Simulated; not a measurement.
# Rb2PbCl6, r2SCAN: a self-consistent calculation at fixed positions

Program: an electronic-structure code (development build), plane waves with its own PAW datasets. The cell is strained, with displaced atoms. It was generated, and needn't be a real material.

## Input

Lengths are in Å, energies in eV and positions fractional. Keys for the starting density, mixing and convergence are left out.

```yaml
crystal:
  lattice:
    - [0.071365, 5.093636, 5.11018]
    - [5.111064, 0.104618, 5.076927]
    - [5.118917, 5.068236, 0.096765]
  atoms:
    - { symbol: Rb, position: [0.251669, 0.244265, 0.256355] }
    - { symbol: Rb, position: [0.749872, 0.747969, 0.752501] }
    - { symbol: Pb, position: [0.003986, 0.011783, 0.99376] }
    - { symbol: Cl, position: [0.751942, 0.238285, 0.241067] }
    - { symbol: Cl, position: [0.244221, 0.75412, 0.246274] }
    - { symbol: Cl, position: [0.227995, 0.759465, 0.766538] }
    - { symbol: Cl, position: [0.754968, 0.237742, 0.770839] }
    - { symbol: Cl, position: [0.234789, 0.236238, 0.766459] }
    - { symbol: Cl, position: [0.757539, 0.76348, 0.234651] }
kpoints:
  mp_grid: { grid: [3, 3, 3], shift: [0.0, 0.0, 0.5] }
magnetization:
  spin_polarized: false
scf:
  occupations: { method: fermi_dirac }
  lower_state_search: "off"
hamiltonian:
  pseudopotentials: { kind: paw }
  xc: r2scan
basis:
  ecutwfc: 500
```

## Result

- Free energy: -24991.3038 eV per cell, -2776.8115 eV per atom (its zero depends on the PAW datasets)
- Energy extrapolated to zero smearing: -24991.3038 eV per cell
- Valence electrons: 74
- k-points at the start of the run: 14
- Spin: not polarised

Electrons near each atom are the smooth valence density's integral over a sphere (radii in Å: Rb 1.40, Pb 1.40, Cl 1.28). The spheres may overlap, only waves up to 11 Å⁻¹ are summed, and the values aren't ionic charges.

| Atom | Electrons |
|---|---|
| Rb 1 | 7.44 |
| Rb 2 | 7.44 |
| Pb 3 | 12.26 |
| Cl 4 | 6.27 |
| Cl 5 | 6.24 |
| Cl 6 | 6.26 |
| Cl 7 | 6.28 |
| Cl 8 | 6.32 |
| Cl 9 | 6.24 |

Long-wave Fourier components of the smooth valence density, as the integral over the cell of the density times exp(-iG·r), in electrons:

| h k l | d, Å | Re | Im |
|---|---|---|---|
| 1 1 1 | 5.937 | 13.7 | -0.57 |
| 1 0 0 | 5.827 | 13.4 | -0.15 |
| 0 0 1 | 5.787 | 14.1 | 0.30 |
| 0 1 0 | 5.775 | 13.8 | -0.71 |
| 0 1 1 | 5.079 | 8.86 | -0.49 |
| 1 1 0 | 5.044 | 8.82 | -0.50 |
| 1 0 1 | 5.027 | 8.79 | 1.80 |
| 2 1 1 | 3.607 | 10.0 | -0.13 |
| 1 2 1 | 3.601 | 10.1 | -1.67 |
| 1 1 2 | 3.601 | 10.2 | 0.10 |
| 1 0 -1 | 3.557 | 10.2 | -0.83 |
| 1 -1 0 | 3.545 | 10.0 | 0.05 |
| 0 1 -1 | 3.516 | 10.0 | -0.90 |
| 1 2 2 | 3.089 | 6.87 | -0.81 |

This state isn't known to be the ground state.
